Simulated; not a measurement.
# LuRbO2, r2SCAN: a self-consistent calculation at fixed positions

Program: an electronic-structure code (development build), plane waves with its own PAW datasets. The cell is a known structure type with other elements put in, at an estimated volume. It was generated, and needn't be a real material.

## Input

Lengths are in Å, energies in eV and positions fractional. Keys for the starting density, mixing and convergence are left out.

```yaml
crystal:
  lattice:
    - [3.474503, 0.0, 0.0]
    - [-1.737252, 3.009015, 0.0]
    - [-1.737252, 1.003005, 6.332311]
  atoms:
    - { symbol: Lu, position: [0.5, 0.5, 0.5] }
    - { symbol: Rb, position: [0.0, 0.0, 0.0] }
    - { symbol: O, position: [0.22, 0.78, 0.66] }
    - { symbol: O, position: [0.78, 0.22, 0.34] }
kpoints:
  mp_grid: { grid: [6, 6, 3], shift: [0.0, 0.0, 0.0] }
magnetization:
  spin_polarized: false
scf:
  occupations: { method: gaussian, width: 0.2979 }
  lower_state_search: "off"
hamiltonian:
  pseudopotentials: { kind: paw }
  xc: r2scan
basis:
  ecutwfc: 500
```

## Result

- Free energy: -19165.3250 eV per cell, -4791.3313 eV per atom (its zero depends on the PAW datasets)
- Energy extrapolated to zero smearing: -19165.3250 eV per cell
- Valence electrons: 46
- k-points at the start of the run: 34
- Spin: not polarised

Electrons near each atom are the smooth valence density's integral over a sphere (radii in Å: Lu 1.40, Rb 1.40, O 0.95). The spheres may overlap, only waves up to 11 Å⁻¹ are summed, and the values aren't ionic charges.

| Atom | Electrons |
|---|---|
| Lu 1 | 23.09 |
| Rb 2 | 7.53 |
| O 3 | 5.73 |
| O 4 | 5.73 |

Long-wave Fourier components of the smooth valence density, as its integral over the cell times exp(-iG·r), in electrons:

| h k l | d, Å | Re | Im |
|---|---|---|---|
| 0 0 1 | 6.332 | -21.5 | 0.00 |
| 0 0 2 | 3.166 | 18.1 | 0.00 |
| 0 1 0 | 2.972 | -11.2 | 0.00 |
| 1 0 0 | 2.972 | -11.2 | 0.00 |
| 1 -1 -1 | 2.972 | -11.2 | 0.00 |
| 1 0 -1 | 2.869 | 12.4 | 0.00 |
| 1 -1 0 | 2.869 | 12.4 | 0.00 |
| 0 1 1 | 2.869 | 12.4 | 0.00 |
| 0 1 -1 | 2.542 | 24.7 | 0.00 |
| 1 0 1 | 2.542 | 24.7 | 0.00 |
| 1 -1 -2 | 2.542 | 24.7 | 0.00 |
| 1 0 -2 | 2.359 | -5.85 | 0.00 |
| 1 -1 1 | 2.359 | -5.85 | 0.00 |
| 0 1 2 | 2.359 | -5.85 | 0.00 |

This state isn't known to be the ground state.
